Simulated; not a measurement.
# Cd6Ta4, PBEsol: a self-consistent calculation at fixed positions

Program: an electronic-structure code (development build), plane waves with its own PAW datasets. The system is an isolated atom, molecule or cluster in a periodic box.

## Input

Lengths are in Å, energies in eV and positions fractional. Keys for the starting density, mixing and convergence are left out.

```yaml
crystal:
  lattice:
    - [13.243161, 0.0, 0.0]
    - [0.0, 13.497315, 0.0]
    - [0.0, 0.0, 13.649945]
  atoms:
    - { symbol: Cd, position: [0.496669473, 0.539877598, 0.49691615] }
    - { symbol: Ta, position: [0.673414136, 0.621305765, 0.379637503] }
    - { symbol: Ta, position: [0.326585864, 0.451346391, 0.621321117] }
    - { symbol: Cd, position: [0.366428692, 0.679563746, 0.627509627] }
    - { symbol: Ta, position: [0.580200522, 0.6344682, 0.68314677] }
    - { symbol: Cd, position: [0.437252117, 0.320436254, 0.489111602] }
    - { symbol: Ta, position: [0.412528109, 0.456637821, 0.31685323] }
    - { symbol: Cd, position: [0.620054941, 0.402523445, 0.37418236] }
    - { symbol: Cd, position: [0.450553277, 0.668462073, 0.326851983] }
    - { symbol: Cd, position: [0.531451463, 0.4178238, 0.679183115] }
kpoints:
  mp_grid: { grid: [1, 1, 1], shift: [0.0, 0.0, 0.0] }
magnetization:
  spin_polarized: false
scf:
  occupations: { method: gaussian, width: 0.0521 }
  lower_state_search: "off"
hamiltonian:
  pseudopotentials: { kind: paw }
  xc: pbesol
basis:
  ecutwfc: 420
```

## Result

- Free energy: -88297.2794 eV per cell, -8829.7279 eV per atom (its zero depends on the PAW datasets)
- Energy extrapolated to zero smearing: -88297.2391 eV per cell
- Valence electrons: 172
- k-points at the start of the run: 1
- Spin: not polarised

Electrons near each atom are the smooth valence density's integral over a sphere (radii in Å: Cd 1.40, Ta 1.40). The spheres may overlap, only waves up to 11 Å⁻¹ are summed, and the values aren't ionic charges.

| Atom | Electrons |
|---|---|
| Cd 1 | 18.84 |
| Ta 2 | 10.73 |
| Ta 3 | 10.79 |
| Cd 4 | 18.64 |
| Ta 5 | 10.75 |
| Cd 6 | 18.71 |
| Ta 7 | 10.81 |
| Cd 8 | 18.68 |
| Cd 9 | 18.67 |
| Cd 10 | 18.70 |

Long-wave Fourier components of the smooth valence density, as its integral over the cell times exp(-iG·r), in electrons:

| h k l | d, Å | Re | Im |
|---|---|---|---|
| 0 0 1 | 13.650 | -112 | -1.20 |
| 0 1 0 | 13.497 | -120 | 11.8 |
| 1 0 0 | 13.243 | -136 | -11.7 |
| 0 1 1 | 9.598 | 76.5 | -0.39 |
| 0 1 -1 | 9.598 | 78.5 | -1.96 |
| 1 0 1 | 9.505 | 103 | 10.9 |
| 1 0 -1 | 9.505 | 74.4 | 8.48 |
| 1 1 0 | 9.453 | 98.7 | -3.12 |
| 1 -1 0 | 9.453 | 89.9 | 9.26 |
| 1 1 1 | 7.771 | -73.0 | -2.46 |
| 1 1 -1 | 7.771 | -51.0 | -6.42 |
| 1 -1 1 | 7.771 | -67.8 | -2.71 |
| 1 -1 -1 | 7.771 | -52.6 | 0.84 |
| 0 0 2 | 6.825 | 0.47 | 4.04 |

This state isn't known to be the ground state.
